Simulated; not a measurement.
# EuSi2Al2, PBE: a self-consistent calculation at fixed positions

Program: an electronic-structure code (development build), plane waves with its own PAW datasets. The cell matches entry 1519097 of the Crystallography Open Database, at 0.984 times its volume per atom.

## Input

Lengths are in Å, energies in eV and positions fractional. Keys for the starting density, mixing and convergence are left out.

```yaml
crystal:
  lattice:
    - [2.079277, 3.601411, 0.0]
    - [-2.079277, 3.601411, 0.0]
    - [0.0, 0.0, 7.220029]
  atoms:
    - { symbol: Eu, position: [0.0, 0.0, 0.0] }
    - { symbol: Si, position: [0.33333, 0.33334, 0.2617] }
    - { symbol: Si, position: [0.66667, 0.66666, 0.7383] }
    - { symbol: Al, position: [0.33333, 0.33334, 0.6298] }
    - { symbol: Al, position: [0.66667, 0.66666, 0.3702] }
kpoints:
  mp_grid: { grid: [5, 5, 3], shift: [0.0, 0.0, 0.5] }
magnetization:
  spin_polarized: false
scf:
  occupations: { method: fermi_dirac }
  lower_state_search: "off"
hamiltonian:
  pseudopotentials: { kind: paw }
  xc: pbe
basis:
  ecutwfc: 420
```

## Result

- Free energy: -11108.3461 eV per cell, -2221.6692 eV per atom (its zero depends on the PAW datasets)
- Energy extrapolated to zero smearing: -11107.9037 eV per cell
- Valence electrons: 31
- k-points at the start of the run: 12
- Spin: not polarised

Electrons near each atom are the smooth valence density's integral over a sphere (radii in Å: Eu 1.40, Si 1.40, Al 1.40). The spheres may overlap, only waves up to 11 Å⁻¹ are summed, and the values aren't ionic charges.

| Atom | Electrons |
|---|---|
| Eu 1 | 14.74 |
| Si 2 | 3.43 |
| Si 3 | 3.43 |
| Al 4 | 2.10 |
| Al 5 | 2.10 |

Long-wave Fourier components of the smooth valence density, as its integral over the cell times exp(-iG·r), in electrons:

| h k l | d, Å | Re | Im |
|---|---|---|---|
| 0 0 1 | 7.220 | 11.5 | 0.00 |
| 0 0 2 | 3.610 | 7.57 | 0.00 |
| 0 1 0 | 3.601 | 8.49 | 0.00 |
| 1 0 0 | 3.601 | 8.49 | 0.00 |
| 1 1 0 | 3.601 | 8.49 | 0.00 |
| 0 1 1 | 3.223 | 9.23 | 0.00 |
| 0 1 -1 | 3.223 | 12.2 | 0.00 |
| 1 0 1 | 3.223 | 9.23 | 0.00 |
| 1 0 -1 | 3.223 | 12.2 | 0.00 |
| 1 1 1 | 3.223 | 12.2 | 0.00 |
| 1 1 -1 | 3.223 | 9.23 | 0.00 |
| 0 1 2 | 2.550 | 8.69 | 0.00 |
| 0 1 -2 | 2.550 | 8.88 | 0.00 |
| 1 0 2 | 2.550 | 8.69 | 0.00 |

This state isn't known to be the ground state.
